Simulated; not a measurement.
# ErH2, r2SCAN: a self-consistent calculation at fixed positions

Program: an electronic-structure code (development build), plane waves with its own PAW datasets. The cell is a known structure type with other elements put in, then strained and with its atoms displaced. It was generated, and needn't be a real material.

## Input

Lengths are in Å, energies in eV and positions fractional. Keys for the starting density, mixing and convergence are left out.

```yaml
crystal:
  lattice:
    - [0.03651, 2.648293, 2.735099]
    - [2.711563, 0.109917, 2.661691]
    - [2.783773, 2.647095, 0.037708]
  atoms:
    - { symbol: Er, position: [0.993029, 0.004791, 0.974183] }
    - { symbol: H, position: [0.230878, 0.262094, 0.285933] }
    - { symbol: H, position: [0.735306, 0.773745, 0.733316] }
kpoints:
  mp_grid: { grid: [6, 6, 6], shift: [0.0, 0.5, 0.5] }
magnetization:
  spin_polarized: false
scf:
  occupations: { method: fermi_dirac }
  lower_state_search: standard
hamiltonian:
  pseudopotentials: { kind: paw }
  xc: r2scan
basis:
  ecutwfc: 500
```

## Result

- Free energy: -12130.6779 eV per cell, -4043.5593 eV per atom (its zero depends on the PAW datasets)
- Energy extrapolated to zero smearing: -12130.4898 eV per cell
- Valence electrons: 24
- k-points at the start of the run: 108
- Spin: not polarised

Electrons near each atom are the smooth valence density's integral over a sphere (radii in Å: Er 1.40, H 0.66). The spheres may overlap, only waves up to 11 Å⁻¹ are summed, and the values aren't ionic charges.

| Atom | Electrons |
|---|---|
| Er 1 | 19.96 |
| H 2 | 0.69 |
| H 3 | 0.69 |

Long-wave Fourier components of the smooth valence density, as its integral over the cell times exp(-iG·r), in electrons:

| h k l | d, Å | Re | Im |
|---|---|---|---|
| 1 1 1 | 3.150 | 15.0 | 2.61 |
| 1 0 0 | 3.092 | 14.8 | 0.65 |
| 0 0 1 | 3.087 | 14.4 | 2.39 |
| 0 1 0 | 2.978 | 14.5 | -0.45 |
| 0 1 1 | 2.728 | 12.1 | 2.07 |
| 1 1 0 | 2.678 | 12.0 | 0.19 |
| 1 0 1 | 2.589 | 11.5 | 2.63 |
| 1 0 -1 | 1.925 | 10.7 | -1.01 |
| 1 1 2 | 1.918 | 10.1 | 3.14 |
| 2 1 1 | 1.902 | 10.4 | 2.15 |
| 1 2 1 | 1.897 | 10.5 | 1.24 |
| 1 -1 0 | 1.840 | 10.1 | 0.88 |
| 0 1 -1 | 1.823 | 9.85 | -1.80 |
| 1 2 2 | 1.653 | 7.41 | 2.44 |

This state isn't known to be the ground state.
